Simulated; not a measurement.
# Ni8Hg8, RPBE: a self-consistent calculation at fixed positions

Program: an electronic-structure code (development build), plane waves with its own PAW datasets. The cell is strained, with displaced atoms. It was generated, and needn't be a real material.

## Input

Lengths are in Å, energies in eV and positions fractional. Keys for the starting density, mixing and convergence are left out.

```yaml
crystal:
  lattice:
    - [8.259092, 0.126955, -0.008935]
    - [0.063478, 4.256175, -0.020633]
    - [-0.006648, -0.030705, 6.218211]
  atoms:
    - { symbol: Ni, position: [0.963782, 0.505444, 0.262477] }
    - { symbol: Ni, position: [0.006117, 0.479031, 0.741376] }
    - { symbol: Ni, position: [0.48386, 0.537012, 0.294747] }
    - { symbol: Ni, position: [0.530031, 0.538449, 0.73916] }
    - { symbol: Ni, position: [0.202795, 0.085348, 0.260875] }
    - { symbol: Ni, position: [0.259632, 0.999813, 0.710566] }
    - { symbol: Ni, position: [0.726959, 0.041865, 0.235213] }
    - { symbol: Ni, position: [0.730791, 0.006419, 0.767697] }
    - { symbol: Hg, position: [0.987191, 0.02708, 0.005631] }
    - { symbol: Hg, position: [0.996527, 0.015787, 0.531739] }
    - { symbol: Hg, position: [0.501487, 0.047159, 0.984101] }
    - { symbol: Hg, position: [0.472421, 0.013094, 0.535857] }
    - { symbol: Hg, position: [0.201126, 0.41183, 0.019236] }
    - { symbol: Hg, position: [0.261414, 0.52688, 0.480136] }
    - { symbol: Hg, position: [0.737443, 0.486521, 0.966545] }
    - { symbol: Hg, position: [0.746926, 0.440105, 0.502791] }
kpoints:
  mp_grid: { grid: [2, 4, 3], shift: [0.0, 0.5, 0.0] }
magnetization:
  spin_polarized: false
scf:
  occupations: { method: fermi_dirac }
  lower_state_search: "off"
hamiltonian:
  pseudopotentials: { kind: paw }
  xc: rpbe
basis:
  ecutwfc: 420
```

## Result

- Free energy: -157365.6142 eV per cell, -9835.3509 eV per atom (its zero depends on the PAW datasets)
- Energy extrapolated to zero smearing: -157365.4778 eV per cell
- Valence electrons: 304
- k-points at the start of the run: 12
- Spin: not polarised

Electrons near each atom are the smooth valence density's integral over a sphere (radii in Å: Ni 1.38, Hg 1.40). The spheres may overlap, only waves up to 11 Å⁻¹ are summed, and the values aren't ionic charges.

| Atom | Electrons |
|---|---|
| Ni 1 | 17.93 |
| Ni 2 | 18.06 |
| Ni 3 | 17.98 |
| Ni 4 | 18.29 |
| Ni 5 | 18.60 |
| Ni 6 | 18.43 |
| Ni 7 | 17.85 |
| Ni 8 | 18.23 |
| Hg 9 | 19.08 |
| Hg 10 | 19.05 |
| Hg 11 | 19.00 |
| Hg 12 | 19.34 |
| Hg 13 | 19.31 |
| Hg 14 | 19.18 |
| Hg 15 | 19.17 |
| Hg 16 | 19.14 |

Long-wave Fourier components of the smooth valence density, as its integral over the cell times exp(-iG·r), in electrons:

| h k l | d, Å | Re | Im |
|---|---|---|---|
| 1 0 0 | 8.256 | 2.05 | 4.93 |
| 0 0 1 | 6.218 | -9.53 | 8.40 |
| 1 0 -1 | 4.971 | 15.0 | 21.1 |
| 1 0 1 | 4.962 | 0.54 | 3.92 |
| 0 1 0 | 4.255 | 0.94 | -29.4 |
| 2 0 0 | 4.128 | 2.83 | -13.4 |
| 1 1 0 | 3.829 | -4.01 | -15.9 |
| 1 -1 0 | 3.736 | -0.82 | 5.83 |
| 0 1 -1 | 3.527 | 14.4 | -19.1 |
| 0 1 1 | 3.495 | -1.48 | -2.20 |
| 2 0 -1 | 3.442 | -5.02 | -21.8 |
| 2 0 1 | 3.436 | 2.67 | -10.6 |
| 1 1 -1 | 3.275 | -26.5 | 10.6 |
| 1 1 1 | 3.247 | -9.77 | 6.89 |

This state isn't known to be the ground state.
